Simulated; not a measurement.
# Rb2Mg, r2SCAN: a self-consistent calculation at fixed positions

Program: an electronic-structure code (development build), plane waves with its own PAW datasets. The cell is a known structure type with other elements put in, at an estimated volume. It was generated, and needn't be a real material.

## Input

Lengths are in Å, energies in eV and positions fractional. Keys for the starting density, mixing and convergence are left out.

```yaml
crystal:
  lattice:
    - [0.0, 3.796779, 3.796779]
    - [3.796779, 0.0, 3.796779]
    - [3.796779, 3.796779, 0.0]
  atoms:
    - { symbol: Rb, position: [0.25, 0.25, 0.25] }
    - { symbol: Rb, position: [0.75, 0.75, 0.75] }
    - { symbol: Mg, position: [0.0, 0.0, 0.0] }
kpoints:
  mp_grid: { grid: [4, 4, 4], shift: [0.0, 0.0, 0.0] }
magnetization:
  spin_polarized: false
scf:
  occupations: { method: fermi_dirac }
  lower_state_search: "off"
hamiltonian:
  pseudopotentials: { kind: paw }
  xc: r2scan
basis:
  ecutwfc: 500
```

## Result

- Free energy: -8479.8249 eV per cell, -2826.6083 eV per atom (its zero depends on the PAW datasets)
- Energy extrapolated to zero smearing: -8479.8046 eV per cell
- Valence electrons: 28
- k-points at the start of the run: 8
- Spin: not polarised

Electrons near each atom are the smooth valence density's integral over a sphere (radii in Å: Rb 1.40, Mg 1.40). The spheres may overlap, only waves up to 11 Å⁻¹ are summed, and the values aren't ionic charges.

| Atom | Electrons |
|---|---|
| Rb 1 | 7.53 |
| Rb 2 | 7.53 |
| Mg 3 | 8.97 |

Long-wave Fourier components of the smooth valence density, as its integral over the cell times exp(-iG·r), in electrons:

| h k l | d, Å | Re | Im |
|---|---|---|---|
| 0 0 1 | 4.384 | 8.18 | 0.00 |
| 0 1 0 | 4.384 | 8.18 | 0.00 |
| 1 0 0 | 4.384 | 8.18 | 0.00 |
| 1 1 1 | 4.384 | 8.18 | 0.00 |
| 0 1 1 | 3.797 | -2.70 | 0.00 |
| 1 0 1 | 3.797 | -2.70 | 0.00 |
| 1 1 0 | 3.797 | -2.70 | 0.00 |
| 0 1 -1 | 2.685 | 13.8 | 0.00 |
| 1 0 -1 | 2.685 | 13.8 | 0.00 |
| 1 1 2 | 2.685 | 13.8 | 0.00 |
| 1 2 1 | 2.685 | 13.8 | 0.00 |
| 1 -1 0 | 2.685 | 13.8 | 0.00 |
| 2 1 1 | 2.685 | 13.8 | 0.00 |
| 0 1 2 | 2.289 | 6.20 | 0.00 |

This state isn't known to be the ground state.
